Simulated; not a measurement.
# Fe2As2, r2SCAN with spin-orbit coupling: a self-consistent calculation at fixed positions

Program: an electronic-structure code (development build), plane waves with its own PAW datasets. The cell is a crystal's, with a point defect. It was generated, and needn't be a real material.

## Input

Lengths are in Å, energies in eV and positions fractional. Keys for the starting density, mixing and convergence are left out.

```yaml
crystal:
  lattice:
    - [-2.779415, 2.679051, -0.037428]
    - [-0.026172, 2.569177, 6.103916]
    - [2.846288, 2.746661, -0.091511]
  atoms:
    - { symbol: Fe, position: [0.743917, 0.507993, 0.194226] }
    - { symbol: Fe, position: [0.164736, 0.495816, 0.798402] }
    - { symbol: As, position: [0.678138, 0.687946, 0.606087] }
    - { symbol: As, position: [0.365102, 0.296337, 0.329451] }
kpoints:
  mp_grid: { grid: [5, 3, 5], shift: [0.0, 0.5, 0.5] }
magnetization:
  noncollinear: true
  spin_orbit: true
scf:
  occupations: { method: gaussian, width: 0.0106 }
hamiltonian:
  pseudopotentials: { kind: paw_fr }
  xc: r2scan
basis:
  ecutwfc: 500
```

## Result

- Free energy: -18689.0265 eV per cell, -4672.2566 eV per atom (its zero depends on the PAW datasets)
- Energy extrapolated to zero smearing: -18689.0263 eV per cell
- Valence electrons: 62
- k-points at the start of the run: 38
- Spin: spinor wavefunctions, with every site's spin moment under 0.01 μB

Electrons near each atom are the smooth valence density's integral over a sphere (radii in Å: Fe 1.40, As 1.40). The spheres may overlap, only waves up to 11 Å⁻¹ are summed, and the values aren't ionic charges.

| Atom | Electrons |
|---|---|
| Fe 1 | 16.20 |
| Fe 2 | 16.46 |
| As 3 | 14.72 |
| As 4 | 14.32 |

Long-wave Fourier components of the smooth valence density, as its integral over the cell times exp(-iG·r), in electrons:

| h k l | d, Å | Re | Im |
|---|---|---|---|
| 0 1 0 | 6.162 | -38.2 | -0.10 |
| 0 0 1 | 3.814 | -6.15 | -2.77 |
| 0 1 1 | 3.711 | -18.3 | -2.90 |
| 1 0 0 | 3.703 | -6.31 | 3.47 |
| 1 1 0 | 3.660 | -20.3 | -0.81 |
| 0 2 0 | 3.081 | 7.44 | -2.14 |
| 0 1 -1 | 2.917 | 10.2 | -2.54 |
| 1 -1 0 | 2.841 | 13.9 | -4.89 |
| 1 0 -1 | 2.812 | 0.21 | -11.3 |
| 1 2 0 | 2.784 | 25.0 | 1.16 |
| 0 2 1 | 2.783 | 23.4 | 5.57 |
| 1 1 1 | 2.710 | -1.99 | -4.19 |
| 1 1 -1 | 2.576 | 12.5 | 5.49 |
| 1 -1 -1 | 2.541 | 9.67 | 7.89 |

A later search on this cell and these settings reached a state 249 meV per atom lower, so the state above isn't the ground state.
